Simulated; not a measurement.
# Au2Si2Nd, r2SCAN: a self-consistent calculation at fixed positions

Program: an electronic-structure code (development build), plane waves with its own PAW datasets. The cell is disordered. It was generated, and needn't be a real material.

## Input

Lengths are in Å, energies in eV and positions fractional. Keys for the starting density, mixing and convergence are left out.

```yaml
crystal:
  lattice:
    - [5.120086, 0.179192, -0.416085]
    - [0.233484, 4.007445, 0.75798]
    - [-0.671897, 0.264775, 4.828247]
  atoms:
    - { symbol: Au, position: [0.830777, 0.553913, 0.44458] }
    - { symbol: Au, position: [0.226547, 0.735478, 0.759377] }
    - { symbol: Si, position: [0.36265, 0.52715, 0.381041] }
    - { symbol: Si, position: [0.690521, 0.772897, 0.812302] }
    - { symbol: Nd, position: [0.024522, 0.147857, 0.09897] }
kpoints:
  mp_grid: { grid: [4, 5, 4], shift: [0.5, 0.5, 0.0] }
magnetization:
  spin_polarized: false
scf:
  occupations: { method: fermi_dirac }
  lower_state_search: standard
hamiltonian:
  pseudopotentials: { kind: paw }
  xc: r2scan
basis:
  ecutwfc: 500
```

## Result

- Free energy: -34947.3457 eV per cell, -6989.4691 eV per atom (its zero depends on the PAW datasets)
- Energy extrapolated to zero smearing: -34947.1966 eV per cell
- Valence electrons: 60
- k-points at the start of the run: 40
- Spin: not polarised

Electrons near each atom are the smooth valence density's integral over a sphere (radii in Å: Au 1.40, Si 1.40, Nd 1.40). The spheres may overlap, only waves up to 11 Å⁻¹ are summed, and the values aren't ionic charges.

| Atom | Electrons |
|---|---|
| Au 1 | 18.24 |
| Au 2 | 18.23 |
| Si 3 | 3.55 |
| Si 4 | 3.56 |
| Nd 5 | 11.78 |

Long-wave Fourier components of the smooth valence density, as its integral over the cell times exp(-iG·r), in electrons:

| h k l | d, Å | Re | Im |
|---|---|---|---|
| 1 0 0 | 4.976 | 17.5 | -2.95 |
| 0 0 1 | 4.614 | -6.28 | 4.88 |
| 0 1 0 | 3.942 | -11.1 | 14.1 |
| 1 0 -1 | 3.878 | -13.4 | -6.67 |
| 0 1 1 | 3.458 | 0.13 | -6.24 |
| 1 1 0 | 3.310 | 5.95 | -11.3 |
| 1 0 1 | 3.039 | 13.5 | -14.1 |
| 1 -1 -1 | 2.929 | 5.29 | 26.7 |
| 1 -1 0 | 2.909 | -7.52 | -6.22 |
| 1 1 1 | 2.758 | 2.24 | 12.9 |
| 0 1 -1 | 2.682 | 24.8 | -7.13 |
| 1 1 -1 | 2.625 | 16.3 | -7.87 |
| 2 0 0 | 2.488 | -10.1 | 4.07 |
| 2 0 -1 | 2.449 | 2.81 | 0.99 |

This state isn't known to be the ground state.
